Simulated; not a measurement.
# Sb3CuFe2, PBE: a self-consistent calculation at fixed positions

Program: an electronic-structure code (development build), plane waves with its own PAW datasets. The cell is a known structure type with other elements put in, then strained and with its atoms displaced. It was generated, and needn't be a real material.

## Input

Lengths are in Å, energies in eV and positions fractional. Keys for the starting density, mixing and convergence are left out.

```yaml
crystal:
  lattice:
    - [3.847283, 0.01792, -0.065665]
    - [0.01792, 3.810443, 0.062259]
    - [-0.143914, 0.136449, 8.326634]
  atoms:
    - { symbol: Sb, position: [0.503884, 0.49761, 0.999156] }
    - { symbol: Cu, position: [0.994287, 0.009841, 0.000912] }
    - { symbol: Fe, position: [0.975444, 0.4965, 0.728814] }
    - { symbol: Fe, position: [0.491839, 0.995969, 0.2678] }
    - { symbol: Sb, position: [0.02082, 0.494546, 0.392931] }
    - { symbol: Sb, position: [0.507531, 0.996632, 0.628254] }
kpoints:
  mp_grid: { grid: [5, 5, 2], shift: [0.0, 0.0, 0.0] }
magnetization:
  spin_polarized: false
scf:
  occupations: { method: fermi_dirac }
  lower_state_search: "off"
hamiltonian:
  pseudopotentials: { kind: paw }
  xc: pbe
basis:
  ecutwfc: 420
```

## Result

- Free energy: -35037.2118 eV per cell, -5839.5353 eV per atom (its zero depends on the PAW datasets)
- Energy extrapolated to zero smearing: -35037.0718 eV per cell
- Valence electrons: 96
- k-points at the start of the run: 26
- Spin: not polarised

Electrons near each atom are the smooth valence density's integral over a sphere (radii in Å: Sb 1.40, Cu 1.40, Fe 1.40). The spheres may overlap, only waves up to 11 Å⁻¹ are summed, and the values aren't ionic charges.

| Atom | Electrons |
|---|---|
| Sb 1 | 13.09 |
| Cu 2 | 18.45 |
| Fe 3 | 15.40 |
| Fe 4 | 15.28 |
| Sb 5 | 12.99 |
| Sb 6 | 13.01 |

Long-wave Fourier components of the smooth valence density, as its integral over the cell times exp(-iG·r), in electrons:

| h k l | d, Å | Re | Im |
|---|---|---|---|
| 0 0 1 | 8.320 | 7.99 | 1.28 |
| 0 0 2 | 4.160 | 3.64 | -0.91 |
| 1 0 0 | 3.845 | 5.26 | 1.30 |
| 0 1 0 | 3.809 | 5.43 | -1.24 |
| 1 0 -1 | 3.538 | 8.18 | -9.73 |
| 0 1 1 | 3.507 | 6.91 | -12.4 |
| 1 0 1 | 3.446 | 0.85 | 12.2 |
| 0 1 -1 | 3.421 | 6.50 | 10.3 |
| 1 0 -2 | 2.874 | 6.09 | -11.7 |
| 0 1 2 | 2.856 | 3.70 | -12.7 |
| 1 0 2 | 2.776 | 10.2 | 10.1 |
| 0 0 3 | 2.773 | 39.9 | -1.83 |
| 0 1 -2 | 2.764 | 3.14 | 10.1 |
| 1 1 0 | 2.720 | -15.5 | -2.18 |

This state isn't known to be the ground state.
